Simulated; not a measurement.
# N4Be4K2, r2SCAN: a self-consistent calculation at fixed positions

Program: an electronic-structure code (development build), plane waves with its own PAW datasets. The cell is a known structure type with other elements put in, at an estimated volume. It was generated, and needn't be a real material.

## Input

Lengths are in Å, energies in eV and positions fractional. Keys for the starting density, mixing and convergence are left out.

```yaml
crystal:
  lattice:
    - [-2.911934, 2.911934, 3.602127]
    - [2.911934, -2.911934, 3.602127]
    - [2.911934, 2.911934, -3.602127]
  atoms:
    - { symbol: "N", position: [0.3312, 0.8312, 0.1624] }
    - { symbol: "N", position: [0.8312, 0.6688, 0.5] }
    - { symbol: "N", position: [0.6688, 0.1688, 0.8376] }
    - { symbol: "N", position: [0.1688, 0.3312, 0.5] }
    - { symbol: Be, position: [0.8794, 0.3794, 0.2588] }
    - { symbol: Be, position: [0.3794, 0.1206, 0.5] }
    - { symbol: Be, position: [0.1206, 0.6206, 0.7412] }
    - { symbol: Be, position: [0.6206, 0.8794, 0.5] }
    - { symbol: K, position: [0.25, 0.25, 0.0] }
    - { symbol: K, position: [0.75, 0.75, 0.0] }
kpoints:
  mp_grid: { grid: [4, 4, 5], shift: [0.5, 0.5, 0.0] }
magnetization:
  spin_polarized: false
scf:
  occupations: { method: gaussian, width: 0.0349 }
  lower_state_search: "off"
hamiltonian:
  pseudopotentials: { kind: paw }
  xc: r2scan
basis:
  ecutwfc: 500
```

## Result

- Free energy: -5001.3109 eV per cell, -500.1311 eV per atom (its zero depends on the PAW datasets)
- Energy extrapolated to zero smearing: -5001.3074 eV per cell
- Valence electrons: 46
- k-points at the start of the run: 26
- Spin: not polarised

Electrons near each atom are the smooth valence density's integral over a sphere (radii in Å: N 1.02, Be 1.31, K 1.40). The spheres may overlap, only waves up to 11 Å⁻¹ are summed, and the values aren't ionic charges.

| Atom | Electrons |
|---|---|
| N 1 | 4.90 |
| N 2 | 4.90 |
| N 3 | 4.90 |
| N 4 | 4.90 |
| Be 5 | 3.19 |
| Be 6 | 3.19 |
| Be 7 | 3.19 |
| Be 8 | 3.19 |
| K 9 | 7.98 |
| K 10 | 7.98 |

Long-wave Fourier components of the smooth valence density, as its integral over the cell times exp(-iG·r), in electrons:

| h k l | d, Å | Re | Im |
|---|---|---|---|
| 0 0 1 | 4.118 | 6.80 | 0.00 |
| 1 -1 0 | 4.118 | 6.80 | 0.00 |
| 1 1 -1 | 3.602 | 7.54 | 0.00 |
| 1 -1 1 | 2.912 | 2.92 | 0.00 |
| 1 -1 -1 | 2.912 | 2.92 | 0.00 |
| 0 2 -1 | 2.711 | -13.1 | 0.00 |
| 1 1 0 | 2.711 | -13.1 | 0.00 |
| 1 1 -2 | 2.711 | -13.1 | 0.00 |
| 2 0 -1 | 2.711 | -13.1 | 0.00 |
| 0 1 1 | 2.449 | 7.76 | 0.00 |
| 0 1 -2 | 2.449 | -7.76 | 0.00 |
| 1 0 1 | 2.449 | -7.76 | 0.00 |
| 1 -2 1 | 2.449 | 7.76 | 0.00 |
| 2 -1 0 | 2.449 | 7.76 | 0.00 |

This state isn't known to be the ground state.
